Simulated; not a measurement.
# Co2S2Tl, a composed functional: a self-consistent calculation at fixed positions

Program: an electronic-structure code (development build), plane waves with its own PAW datasets. The cell is a known structure type with other elements put in, then strained and with its atoms displaced. It was generated, and needn't be a real material.

## Input

Lengths are in Å, energies in eV and positions fractional. Keys for the starting density, mixing and convergence are left out.

```yaml
crystal:
  lattice:
    - [0.110193, 3.742164, 0.084462]
    - [3.754003, 0.110193, 0.003487]
    - [1.926228, 1.783961, -6.272983]
  atoms:
    - { symbol: Co, position: [0.695348, 0.29973, 0.480925], spin: 3.0 }
    - { symbol: Co, position: [0.248246, 0.785015, 0.475494], spin: -3.0 }
    - { symbol: S, position: [0.329422, 0.446374, 0.249909], spin: 0.0 }
    - { symbol: S, position: [0.58751, 0.632856, 0.709822], spin: 0.0 }
    - { symbol: Tl, position: [0.018436, 0.951739, 0.053295], spin: 0.0 }
kpoints:
  mp_grid: { grid: [5, 5, 3], shift: [0, 0, 0] }
magnetization:
  spin_polarized: true
scf:
  occupations: { method: cold, width: 0.0103 }
hamiltonian:
  pseudopotentials: { kind: paw }
  xc:
    exchange: pbe
    correlation: pbe
    exx: { coeff: 0.114, omega: 0.319 }
basis:
  ecutwfc: 420
```

## Result

- Free energy: -23500.6925 eV per cell, -4700.1385 eV per atom (its zero depends on the PAW datasets)
- Energy extrapolated to zero smearing: -23500.6924 eV per cell
- Valence electrons: 59
- k-points at the start of the run: 38
- Spin: collinear
- Total spin moment of the cell: about -4.7 μB

Electrons near each atom are the smooth valence density's integral over a sphere (radii in Å: Co 1.39, S 1.32, Tl 1.40). The spheres may overlap, only waves up to 11 Å⁻¹ are summed, and the values aren't ionic charges. The spin moments are the program's own, from other spheres that don't overlap.

| Atom | Electrons | Spin moment, μB |
|---|---|---|
| Co 1 | 16.73 | -2.08 |
| Co 2 | 16.78 | -2.05 |
| S 3 | 5.64 | -0.14 |
| S 4 | 5.46 | -0.18 |
| Tl 5 | 11.33 | -0.01 |

Long-wave Fourier components of the smooth valence density, as the integral over the cell of the density times exp(-iG·r), in electrons:

| h k l | d, Å | Re | Im |
|---|---|---|---|
| 0 0 1 | 6.312 | -21.9 | -7.98 |
| 1 0 0 | 3.626 | -0.85 | -2.93 |
| 0 1 1 | 3.594 | 6.93 | -0.16 |
| 0 1 0 | 3.594 | 1.08 | 4.15 |
| 1 0 1 | 3.538 | 7.25 | -3.81 |
| 0 0 2 | 3.156 | 25.1 | 1.11 |
| 1 0 -1 | 2.858 | 14.8 | 2.14 |
| 0 1 2 | 2.800 | 8.32 | -2.28 |
| 0 1 -1 | 2.799 | 8.62 | 2.34 |
| 1 0 2 | 2.733 | 4.73 | -3.89 |
| 1 1 1 | 2.727 | -13.3 | -1.47 |
| 1 -1 0 | 2.571 | -11.7 | -10.1 |
| 1 1 0 | 2.534 | 28.8 | -0.95 |
| 1 1 2 | 2.474 | 25.4 | 1.18 |

This state isn't known to be the ground state. A hybrid can settle in a wrong state on a partly filled d or f shell, so these values are doubtful.
